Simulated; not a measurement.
# Ag2F6Cs2, r2SCAN: a self-consistent calculation at fixed positions

Program: an electronic-structure code (development build), plane waves with its own PAW datasets. The cell is a known structure type with other elements put in, at an estimated volume. It was generated, and needn't be a real material.

## Input

Lengths are in Å, energies in eV and positions fractional. Keys for the starting density, mixing and convergence are left out.

```yaml
crystal:
  lattice:
    - [-3.192507, 3.192507, 4.253316]
    - [3.192507, -3.192507, 4.253316]
    - [3.192507, 3.192507, -4.253316]
  atoms:
    - { symbol: Ag, position: [0.5, 0.0, 0.5] }
    - { symbol: Ag, position: [0.0, 0.5, 0.5] }
    - { symbol: F, position: [0.75, 0.25, 0.5] }
    - { symbol: F, position: [0.25, 0.75, 0.5] }
    - { symbol: Cs, position: [0.25, 0.25, 0.0] }
    - { symbol: Cs, position: [0.75, 0.75, 0.0] }
    - { symbol: F, position: [0.73, 0.23, 0.96] }
    - { symbol: F, position: [0.23, 0.27, 0.5] }
    - { symbol: F, position: [0.27, 0.77, 0.04] }
    - { symbol: F, position: [0.77, 0.73, 0.5] }
kpoints:
  mp_grid: { grid: [4, 4, 4], shift: [0.5, 0.5, 0.5] }
magnetization:
  spin_polarized: false
scf:
  occupations: { method: fermi_dirac }
  lower_state_search: "off"
hamiltonian:
  pseudopotentials: { kind: paw }
  xc: r2scan
basis:
  ecutwfc: 500
```

## Result

- Free energy: -31441.6775 eV per cell, -3144.1678 eV per atom (its zero depends on the PAW datasets)
- Energy extrapolated to zero smearing: -31441.6397 eV per cell
- Valence electrons: 98
- k-points at the start of the run: 11
- Spin: not polarised

Electrons near each atom are the smooth valence density's integral over a sphere (radii in Å: Ag 1.40, F 0.96, Cs 1.40). The spheres may overlap, only waves up to 11 Å⁻¹ are summed, and the values aren't ionic charges.

| Atom | Electrons |
|---|---|
| Ag 1 | 18.01 |
| Ag 2 | 18.01 |
| F 3 | 6.70 |
| F 4 | 6.70 |
| Cs 5 | 6.70 |
| Cs 6 | 6.70 |
| F 7 | 6.70 |
| F 8 | 6.70 |
| F 9 | 6.70 |
| F 10 | 6.70 |

Long-wave Fourier components of the smooth valence density, as its integral over the cell times exp(-iG·r), in electrons:

| h k l | d, Å | Re | Im |
|---|---|---|---|
| 0 0 1 | 4.515 | -33.3 | 0.00 |
| 1 -1 0 | 4.515 | -33.3 | 0.00 |
| 1 1 -1 | 4.253 | 32.8 | 0.00 |
| 1 -1 1 | 3.192 | 22.1 | 0.00 |
| 1 -1 -1 | 3.192 | 22.1 | 0.00 |
| 0 2 -1 | 3.096 | -21.1 | 0.00 |
| 1 1 0 | 3.096 | -21.1 | 0.00 |
| 1 1 -2 | 3.096 | -21.1 | 0.00 |
| 2 0 -1 | 3.096 | -21.1 | 0.00 |
| 0 1 1 | 2.707 | 5.05 | 0.00 |
| 0 1 -2 | 2.707 | -5.05 | 0.00 |
| 1 0 1 | 2.707 | -5.05 | 0.00 |
| 1 0 -2 | 2.707 | 5.05 | 0.00 |
| 1 -2 0 | 2.707 | -5.05 | 0.00 |

This state isn't known to be the ground state.
